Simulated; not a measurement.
# Be2Li2P2, r2SCAN: a self-consistent calculation at fixed positions

Program: an electronic-structure code (development build), plane waves with its own PAW datasets. The cell is strained, with displaced atoms. It was generated, and needn't be a real material.

## Input

Lengths are in Å, energies in eV and positions fractional. Keys for the starting density, mixing and convergence are left out.

```yaml
crystal:
  lattice:
    - [3.581114, -0.113413, -0.075546]
    - [-0.113413, 3.54845, -0.076628]
    - [-0.125986, -0.12779, 5.929809]
  atoms:
    - { symbol: Be, position: [0.959875, 0.990925, 0.002369] }
    - { symbol: Be, position: [0.547491, 0.437396, 0.003433] }
    - { symbol: Li, position: [0.46297, 0.00083, 0.679751] }
    - { symbol: Li, position: [0.995489, 0.462036, 0.327261] }
    - { symbol: P, position: [0.520466, 0.016707, 0.238131] }
    - { symbol: P, position: [0.023698, 0.49351, 0.795021] }
kpoints:
  mp_grid: { grid: [5, 5, 3], shift: [0.0, 0.0, 0.5] }
magnetization:
  spin_polarized: false
scf:
  occupations: { method: fermi_dirac }
  lower_state_search: "off"
hamiltonian:
  pseudopotentials: { kind: paw }
  xc: r2scan
basis:
  ecutwfc: 500
```

## Result

- Free energy: -2118.5429 eV per cell, -353.0905 eV per atom (its zero depends on the PAW datasets)
- Energy extrapolated to zero smearing: -2118.5427 eV per cell
- Valence electrons: 20
- k-points at the start of the run: 38
- Spin: not polarised

Electrons near each atom are the smooth valence density's integral over a sphere (radii in Å: Be 1.31, Li 1.40, P 1.39). The spheres may overlap, only waves up to 11 Å⁻¹ are summed, and the values aren't ionic charges.

| Atom | Electrons |
|---|---|
| Be 1 | 2.37 |
| Be 2 | 2.40 |
| Li 3 | 2.89 |
| Li 4 | 2.97 |
| P 5 | 4.82 |
| P 6 | 4.87 |

Long-wave Fourier components of the smooth valence density, as the integral over the cell of the density times exp(-iG·r), in electrons:

| h k l | d, Å | Re | Im |
|---|---|---|---|
| 0 0 1 | 5.921 | 2.05 | -0.18 |
| 1 0 0 | 3.573 | 0.07 | 0.06 |
| 0 1 0 | 3.540 | 0.10 | -1.20 |
| 1 0 -1 | 3.121 | -0.72 | -0.20 |
| 0 1 -1 | 3.101 | 0.23 | 0.57 |
| 1 0 1 | 3.001 | 1.26 | 0.75 |
| 0 1 1 | 2.980 | -0.81 | -0.34 |
| 0 0 2 | 2.961 | -4.42 | 0.74 |
| 1 -1 0 | 2.601 | -5.25 | 0.03 |
| 1 1 0 | 2.437 | -4.55 | -0.30 |
| 1 -1 1 | 2.382 | 2.04 | -0.05 |
| 1 -1 -1 | 2.381 | 1.02 | -0.10 |
| 1 0 -2 | 2.331 | 0.43 | -2.82 |
| 0 1 -2 | 2.323 | -0.52 | 3.43 |

This state isn't known to be the ground state.
